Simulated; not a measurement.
# LaAg, a composed functional: a self-consistent calculation at fixed positions

Program: an electronic-structure code (development build), plane waves with its own PAW datasets. The cell is a known structure type with other elements put in, at an estimated volume. It was generated, and needn't be a real material.

## Input

Lengths are in Å, energies in eV and positions fractional. Keys for the starting density, mixing and convergence are left out.

```yaml
crystal:
  lattice:
    - [3.855392, 0.0, 0.0]
    - [0.0, 3.855392, 0.0]
    - [0.0, 0.0, 3.855392]
  atoms:
    - { symbol: La, position: [0.5, 0.5, 0.5] }
    - { symbol: Ag, position: [0.0, 0.0, 0.0] }
kpoints:
  mp_grid: { grid: [3, 3, 3], shift: [0, 0, 0] }
magnetization:
  spin_polarized: false
scf:
  occupations: { method: fermi_dirac }
hamiltonian:
  pseudopotentials: { kind: paw }
  xc: { preset: r2scan0, exx: 0.342 }
basis:
  ecutwfc: 500
```

## Result

The hybrid ran on the mesh above. Its free energy and density were then corrected to a 5×5×5 mesh, by adding the change that an r2SCAN run showed between the two meshes.

- Free energy: -13868.0959 eV per cell, -6934.0479 eV per atom (its zero depends on the PAW datasets)
- Valence electrons: 30
- k-points at the start of the run: 4
- Spin: not polarised

Electrons near each atom are the smooth valence density's integral over a sphere (radii in Å: La 1.40, Ag 1.40). The spheres may overlap, only waves up to 11 Å⁻¹ are summed, and the values aren't ionic charges.

| Atom | Electrons |
|---|---|
| La 1 | 8.07 |
| Ag 2 | 18.13 |

Long-wave Fourier components of the smooth valence density, as its integral over the cell times exp(-iG·r), in electrons:

| h k l | d, Å | Re | Im |
|---|---|---|---|
| 0 0 1 | 3.855 | 9.22 | 0.00 |
| 0 1 0 | 3.855 | 9.22 | 0.00 |
| 1 0 0 | 3.855 | 9.22 | 0.00 |
| 0 1 1 | 2.726 | 15.0 | 0.00 |
| 0 1 -1 | 2.726 | 15.0 | 0.00 |
| 1 0 1 | 2.726 | 15.0 | 0.00 |
| 1 0 -1 | 2.726 | 15.0 | 0.00 |
| 1 1 0 | 2.726 | 15.0 | 0.00 |
| 1 -1 0 | 2.726 | 15.0 | 0.00 |
| 1 1 1 | 2.226 | 7.36 | 0.00 |
| 1 1 -1 | 2.226 | 7.36 | 0.00 |
| 1 -1 1 | 2.226 | 7.36 | 0.00 |
| 1 -1 -1 | 2.226 | 7.36 | 0.00 |
| 0 0 2 | 1.928 | 9.09 | 0.00 |

This state isn't known to be the ground state.
